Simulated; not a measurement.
# Zr4Ru8, PBE: a self-consistent calculation at fixed positions

Program: an electronic-structure code (development build), plane waves with its own PAW datasets. The cell is a known structure type with other elements put in, at an estimated volume. It was generated, and needn't be a real material.

## Input

Lengths are in Å, energies in eV and positions fractional. Keys for the starting density, mixing and convergence are left out.

```yaml
crystal:
  lattice:
    - [5.236065, 0.0, 0.0]
    - [-2.618032, 4.534565, 0.0]
    - [0.0, 0.0, 8.552272]
  atoms:
    - { symbol: Zr, position: [0.3333, 0.6667, 0.058] }
    - { symbol: Zr, position: [0.6666, 0.3333, 0.558] }
    - { symbol: Zr, position: [0.3333, 0.6667, 0.442] }
    - { symbol: Zr, position: [0.6667, 0.3334, 0.942] }
    - { symbol: Ru, position: [0.833, 0.666, 0.25] }
    - { symbol: Ru, position: [0.167, 0.833, 0.75] }
    - { symbol: Ru, position: [0.334, 0.167, 0.25] }
    - { symbol: Ru, position: [0.167, 0.334, 0.75] }
    - { symbol: Ru, position: [0.833, 0.167, 0.25] }
    - { symbol: Ru, position: [0.666, 0.833, 0.75] }
    - { symbol: Ru, position: [0.0, 0.0, 0.0] }
    - { symbol: Ru, position: [0.0, 0.0, 0.5] }
kpoints:
  mp_grid: { grid: [4, 4, 2], shift: [0.0, 0.0, 0.0] }
magnetization:
  spin_polarized: false
scf:
  occupations: { method: cold, width: 0.0343 }
  lower_state_search: "off"
hamiltonian:
  pseudopotentials: { kind: paw }
  xc: pbe
basis:
  ecutwfc: 420
```

## Result

- Free energy: -63769.0000 eV per cell, -5314.0833 eV per atom (its zero depends on the PAW datasets)
- Energy extrapolated to zero smearing: -63768.9971 eV per cell
- Valence electrons: 176
- k-points at the start of the run: 14
- Spin: not polarised

Electrons near each atom are the smooth valence density's integral over a sphere (radii in Å: Zr 1.40, Ru 1.40). The spheres may overlap, only waves up to 11 Å⁻¹ are summed, and the values aren't ionic charges.

| Atom | Electrons |
|---|---|
| Zr 1 | 9.98 |
| Zr 2 | 9.98 |
| Zr 3 | 9.98 |
| Zr 4 | 9.98 |
| Ru 5 | 15.33 |
| Ru 6 | 15.33 |
| Ru 7 | 15.33 |
| Ru 8 | 15.33 |
| Ru 9 | 15.33 |
| Ru 10 | 15.33 |
| Ru 11 | 15.33 |
| Ru 12 | 15.33 |

Long-wave Fourier components of the smooth valence density, as its integral over the cell times exp(-iG·r), in electrons:

| h k l | d, Å | Re | Im |
|---|---|---|---|
| 1 0 0 | 4.535 | 20.8 | 0.00 |
| 0 1 0 | 4.535 | 20.8 | 0.00 |
| 1 -1 0 | 4.535 | 20.8 | -0.01 |
| 0 0 2 | 4.276 | -24.9 | 0.00 |
| 1 0 1 | 4.006 | 11.1 | 0.00 |
| 1 0 -1 | 4.006 | -11.1 | 0.00 |
| 0 1 1 | 4.006 | -11.1 | 0.00 |
| 0 1 -1 | 4.006 | 11.1 | 0.00 |
| 1 -1 1 | 4.006 | -11.1 | 0.00 |
| 1 -1 -1 | 4.006 | 11.1 | 0.00 |
| 0 1 2 | 3.111 | 1.03 | 0.00 |
| 0 1 -2 | 3.111 | 1.03 | 0.00 |
| 1 0 2 | 3.111 | 1.03 | 0.00 |
| 1 0 -2 | 3.111 | 1.03 | 0.00 |

This state isn't known to be the ground state.
